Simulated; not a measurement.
# K2Al2F8, PBEsol: a self-consistent calculation at fixed positions

Program: an electronic-structure code (development build), plane waves with its own PAW datasets. The cell is a known structure type with other elements put in, at an estimated volume. It was generated, and needn't be a real material.

## Input

Lengths are in Å, energies in eV and positions fractional. Keys for the starting density, mixing and convergence are left out.

```yaml
crystal:
  lattice:
    - [5.028889, 0.0, 0.0]
    - [0.0, 5.028889, 0.0]
    - [0.0, 0.0, 6.158199]
  atoms:
    - { symbol: K, position: [0.0, 0.5, 0.5] }
    - { symbol: K, position: [0.5, 0.0, 0.5] }
    - { symbol: Al, position: [0.0, 0.0, 0.0] }
    - { symbol: Al, position: [0.5, 0.5, 0.0] }
    - { symbol: F, position: [0.2801, 0.2199, 0.0] }
    - { symbol: F, position: [0.7801, 0.2801, 0.0] }
    - { symbol: F, position: [0.7199, 0.7801, 0.0] }
    - { symbol: F, position: [0.2199, 0.7199, 0.0] }
    - { symbol: F, position: [0.0, 0.0, 0.2771] }
    - { symbol: F, position: [0.5, 0.5, 0.7229] }
    - { symbol: F, position: [0.0, 0.0, 0.7229] }
    - { symbol: F, position: [0.5, 0.5, 0.2771] }
kpoints:
  mp_grid: { grid: [4, 4, 3], shift: [0.0, 0.0, 0.5] }
magnetization:
  spin_polarized: false
scf:
  occupations: { method: fermi_dirac, width: 0.0558 }
  lower_state_search: "off"
hamiltonian:
  pseudopotentials: { kind: paw }
  xc: pbesol
total_charge: 2
basis:
  ecutwfc: 420
```

## Result

- Free energy: -10504.7234 eV per cell, -875.3936 eV per atom (its zero depends on the PAW datasets)
- Energy extrapolated to zero smearing: -10504.6530 eV per cell
- Valence electrons: 78
- k-points at the start of the run: 12
- Spin: not polarised

Electrons near each atom are the smooth valence density's integral over a sphere (radii in Å: K 1.40, Al 1.40, F 0.96). The spheres may overlap, only waves up to 11 Å⁻¹ are summed, and the values aren't ionic charges.

| Atom | Electrons |
|---|---|
| K 1 | 7.77 |
| K 2 | 7.77 |
| Al 3 | 5.48 |
| Al 4 | 5.48 |
| F 5 | 6.72 |
| F 6 | 6.72 |
| F 7 | 6.72 |
| F 8 | 6.72 |
| F 9 | 6.63 |
| F 10 | 6.63 |
| F 11 | 6.63 |
| F 12 | 6.63 |

Long-wave Fourier components of the smooth valence density, as its integral over the cell times exp(-iG·r), in electrons:

| h k l | d, Å | Re | Im |
|---|---|---|---|
| 0 0 1 | 6.158 | 10.5 | 0.00 |
| 1 1 0 | 3.556 | 12.5 | 0.00 |
| 1 -1 0 | 3.556 | 12.5 | 0.00 |
| 1 1 1 | 3.079 | 6.75 | 0.00 |
| 1 1 -1 | 3.079 | 6.75 | 0.00 |
| 1 -1 1 | 3.079 | 6.75 | 0.00 |
| 1 -1 -1 | 3.079 | 6.75 | 0.00 |
| 0 0 2 | 3.079 | 12.6 | 0.00 |
| 0 2 0 | 2.514 | 10.1 | 0.00 |
| 2 0 0 | 2.514 | 10.1 | 0.00 |
| 0 2 1 | 2.328 | -27.5 | 0.00 |
| 0 2 -1 | 2.328 | -27.5 | 0.00 |
| 2 0 1 | 2.328 | -27.5 | 0.00 |
| 2 0 -1 | 2.328 | -27.5 | 0.00 |

This state isn't known to be the ground state.
